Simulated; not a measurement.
# MoF2, CAM-B3LYP: a self-consistent calculation at fixed positions

Program: an electronic-structure code (development build), plane waves with its own PAW datasets. The system is an isolated atom, molecule or cluster in a periodic box.

## Input

Lengths are in Å, energies in eV and positions fractional. Keys for the starting density, mixing and convergence are left out.

```yaml
crystal:
  lattice:
    - [10.250606, 0.0, 0.0]
    - [0.0, 11.656801, 0.0]
    - [0.0, 0.0, 9.017914]
  atoms:
    - { symbol: Mo, position: [0.505010667, 0.495217072, 0.506703976], spin: 2 }
    - { symbol: F, position: [0.404698802, 0.355878775, 0.460018603] }
    - { symbol: F, position: [0.595301198, 0.644121225, 0.539981397] }
kpoints:
  mp_grid: { grid: [1, 1, 1], shift: [0, 0, 0] }
magnetization:
  spin_polarized: true
scf:
  occupations: { method: cold, width: 0.1493 }
hamiltonian:
  pseudopotentials: { kind: paw }
  xc: cam_b3lyp
total_charge: -1
basis:
  ecutwfc: 420
```

## Result

- Free energy: -6592.4495 eV per cell, -2197.4832 eV per atom (its zero depends on the PAW datasets)
- Energy extrapolated to zero smearing: -6592.4495 eV per cell
- Valence electrons: 29
- k-points at the start of the run: 1
- Spin: collinear
- Total spin moment of the cell: about 5.0 μB

Electrons near each atom are the smooth valence density's integral over a sphere (radii in Å: Mo 1.40, F 0.96). The spheres may overlap, only waves up to 11 Å⁻¹ are summed, and the values aren't ionic charges. The spin moments are the program's own, from other spheres that don't overlap.

| Atom | Electrons | Spin moment, μB |
|---|---|---|
| Mo 1 | 12.57 | 2.07 |
| F 2 | 6.74 | 0.08 |
| F 3 | 6.73 | 0.08 |

Long-wave Fourier components of the smooth valence density, as its integral over the cell times exp(-iG·r), in electrons:

| h k l | d, Å | Re | Im |
|---|---|---|---|
| 0 1 0 | 11.657 | -22.3 | -0.41 |
| 1 0 0 | 10.251 | -25.1 | 0.44 |
| 0 0 1 | 9.018 | -26.8 | 0.56 |
| 1 1 0 | 7.698 | 13.3 | -0.03 |
| 1 -1 0 | 7.698 | 26.1 | -0.79 |
| 0 1 1 | 7.133 | 17.9 | -0.16 |
| 0 1 -1 | 7.133 | 23.5 | 0.91 |
| 1 0 1 | 6.771 | 21.3 | -0.93 |
| 1 0 -1 | 6.771 | 25.3 | 0.13 |
| 1 1 1 | 5.855 | -8.96 | 0.54 |
| 1 1 -1 | 5.855 | -15.8 | -0.48 |
| 1 -1 1 | 5.855 | -25.3 | 1.22 |
| 1 -1 -1 | 5.855 | -23.3 | 0.23 |
| 0 2 0 | 5.828 | 8.18 | 0.71 |

This state isn't known to be the ground state.
